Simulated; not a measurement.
# O6Ba2Hg2, r2SCAN: a self-consistent calculation at fixed positions

Program: an electronic-structure code (development build), plane waves with its own PAW datasets. The cell is a known structure type with other elements put in, at an estimated volume. It was generated, and needn't be a real material.

## Input

Lengths are in Å, energies in eV and positions fractional. Keys for the starting density, mixing and convergence are left out.

```yaml
crystal:
  lattice:
    - [0.04055, 4.211371, 4.23615]
    - [0.04055, -4.211371, 4.23615]
    - [4.207567, 0.0, -4.23615]
  atoms:
    - { symbol: O, position: [0.7235, 0.2765, 0.0] }
    - { symbol: O, position: [0.2765, 0.7235, 0.0] }
    - { symbol: Ba, position: [0.2532, 0.2532, 0.0042] }
    - { symbol: Ba, position: [0.7468, 0.7468, 0.9958] }
    - { symbol: Hg, position: [0.5, 0.0, 0.5] }
    - { symbol: Hg, position: [0.0, 0.5, 0.5] }
    - { symbol: O, position: [0.1926, 0.1926, 0.4476] }
    - { symbol: O, position: [0.8074, 0.8074, 0.5524] }
    - { symbol: O, position: [0.285, 0.715, 0.5] }
    - { symbol: O, position: [0.715, 0.285, 0.5] }
kpoints:
  mp_grid: { grid: [4, 4, 4], shift: [0.0, 0.0, 0.0] }
magnetization:
  spin_polarized: false
scf:
  occupations: { method: fermi_dirac }
  lower_state_search: "off"
hamiltonian:
  pseudopotentials: { kind: paw }
  xc: r2scan
basis:
  ecutwfc: 500
```

## Result

- Free energy: -42992.6895 eV per cell, -4299.2690 eV per atom (its zero depends on the PAW datasets)
- Energy extrapolated to zero smearing: -42992.6337 eV per cell
- Valence electrons: 96
- k-points at the start of the run: 24
- Spin: not polarised

Electrons near each atom are the smooth valence density's integral over a sphere (radii in Å: O 0.95, Ba 1.40, Hg 1.40). The spheres may overlap, only waves up to 11 Å⁻¹ are summed, and the values aren't ionic charges.

| Atom | Electrons |
|---|---|
| O 1 | 5.60 |
| O 2 | 5.60 |
| Ba 3 | 7.36 |
| Ba 4 | 7.36 |
| Hg 5 | 18.80 |
| Hg 6 | 18.80 |
| O 7 | 5.60 |
| O 8 | 5.60 |
| O 9 | 5.60 |
| O 10 | 5.60 |

Long-wave Fourier components of the smooth valence density, as its integral over the cell times exp(-iG·r), in electrons:

| h k l | d, Å | Re | Im |
|---|---|---|---|
| 0 1 0 | 4.902 | -0.60 | 0.00 |
| 1 0 0 | 4.902 | -0.60 | 0.00 |
| 0 1 -1 | 4.871 | 0.31 | 0.00 |
| 1 0 -1 | 4.871 | 0.31 | 0.00 |
| 0 0 1 | 4.248 | -29.5 | 0.00 |
| 1 1 -1 | 4.236 | 29.2 | 0.00 |
| 1 -1 0 | 4.211 | -28.4 | 0.00 |
| 1 1 0 | 3.014 | -20.3 | 0.00 |
| 1 -1 1 | 2.991 | 22.5 | 0.00 |
| 1 -1 -1 | 2.991 | 22.5 | 0.00 |
| 0 2 -1 | 2.987 | -23.4 | 0.00 |
| 2 0 -1 | 2.987 | -23.4 | 0.00 |
| 1 1 -2 | 2.985 | -22.3 | 0.00 |
| 0 1 1 | 2.566 | -4.89 | 0.00 |

This state isn't known to be the ground state.
